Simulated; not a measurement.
# Eu2Cl4Zn4, PBE: a self-consistent calculation at fixed positions

Program: an electronic-structure code (development build), plane waves with its own PAW datasets. The cell is a known structure type with other elements put in, at an estimated volume. It was generated, and needn't be a real material.

## Input

Lengths are in Å, energies in eV and positions fractional. Keys for the starting density, mixing and convergence are left out.

```yaml
crystal:
  lattice:
    - [2.27231132, 3.93576145, 0.0]
    - [6.81693395, -3.93576145, 0.0]
    - [0.0, 0.0, 7.46373035]
  atoms:
    - { symbol: Eu, position: [0.0, 0.0, 0.0] }
    - { symbol: Eu, position: [0.5, 0.5, 0.0] }
    - { symbol: Cl, position: [0.0, 0.6667, 0.24992] }
    - { symbol: Cl, position: [0.5, 0.1667, 0.24992] }
    - { symbol: Cl, position: [0.0, 0.3333, 0.75008] }
    - { symbol: Cl, position: [0.5, 0.8333, 0.75008] }
    - { symbol: Zn, position: [0.0, 0.6667, 0.6276] }
    - { symbol: Zn, position: [0.5, 0.1667, 0.6276] }
    - { symbol: Zn, position: [0.0, 0.3333, 0.3724] }
    - { symbol: Zn, position: [0.5, 0.8333, 0.3724] }
kpoints:
  mp_grid: { grid: [4, 3, 3], shift: [0.0, 0.5, 0.0] }
magnetization:
  spin_polarized: false
scf:
  occupations: { method: fermi_dirac }
hamiltonian:
  pseudopotentials: { kind: paw }
  xc: pbe
basis:
  ecutwfc: 420
```

## Result

- Free energy: -35117.7630 eV per cell, -3511.7763 eV per atom (its zero depends on the PAW datasets)
- Energy extrapolated to zero smearing: -35116.8170 eV per cell
- Valence electrons: 110
- k-points at the start of the run: 15
- Spin: not polarised

Electrons near each atom are the smooth valence density's integral over a sphere (radii in Å: Eu 1.40, Cl 1.28, Zn 1.40). The spheres may overlap, only waves up to 11 Å⁻¹ are summed, and the values aren't ionic charges.

| Atom | Electrons |
|---|---|
| Eu 1 | 14.69 |
| Eu 2 | 14.69 |
| Cl 3 | 6.19 |
| Cl 4 | 6.19 |
| Cl 5 | 6.19 |
| Cl 6 | 6.19 |
| Zn 7 | 10.99 |
| Zn 8 | 10.99 |
| Zn 9 | 10.99 |
| Zn 10 | 10.99 |

Long-wave Fourier components of the smooth valence density, as its integral over the cell times exp(-iG·r), in electrons:

| h k l | d, Å | Re | Im |
|---|---|---|---|
| 0 0 1 | 7.464 | -1.08 | 0.00 |
| 1 1 0 | 3.936 | -5.13 | 0.00 |
| 1 -1 0 | 3.936 | -5.13 | 0.00 |
| 0 2 0 | 3.936 | -5.17 | 0.00 |
| 0 0 2 | 3.732 | 3.36 | 0.00 |
| 1 1 1 | 3.481 | 26.2 | 0.00 |
| 1 1 -1 | 3.481 | 42.5 | 0.00 |
| 1 -1 1 | 3.481 | 42.5 | 0.00 |
| 1 -1 -1 | 3.481 | 26.2 | 0.00 |
| 0 2 1 | 3.481 | 42.5 | 0.00 |
| 0 2 -1 | 3.481 | 26.2 | 0.00 |
| 1 1 2 | 2.708 | 52.0 | 0.00 |
| 1 1 -2 | 2.708 | -3.35 | 0.00 |
| 1 -1 2 | 2.708 | -3.35 | 0.00 |

This state isn't known to be the ground state.
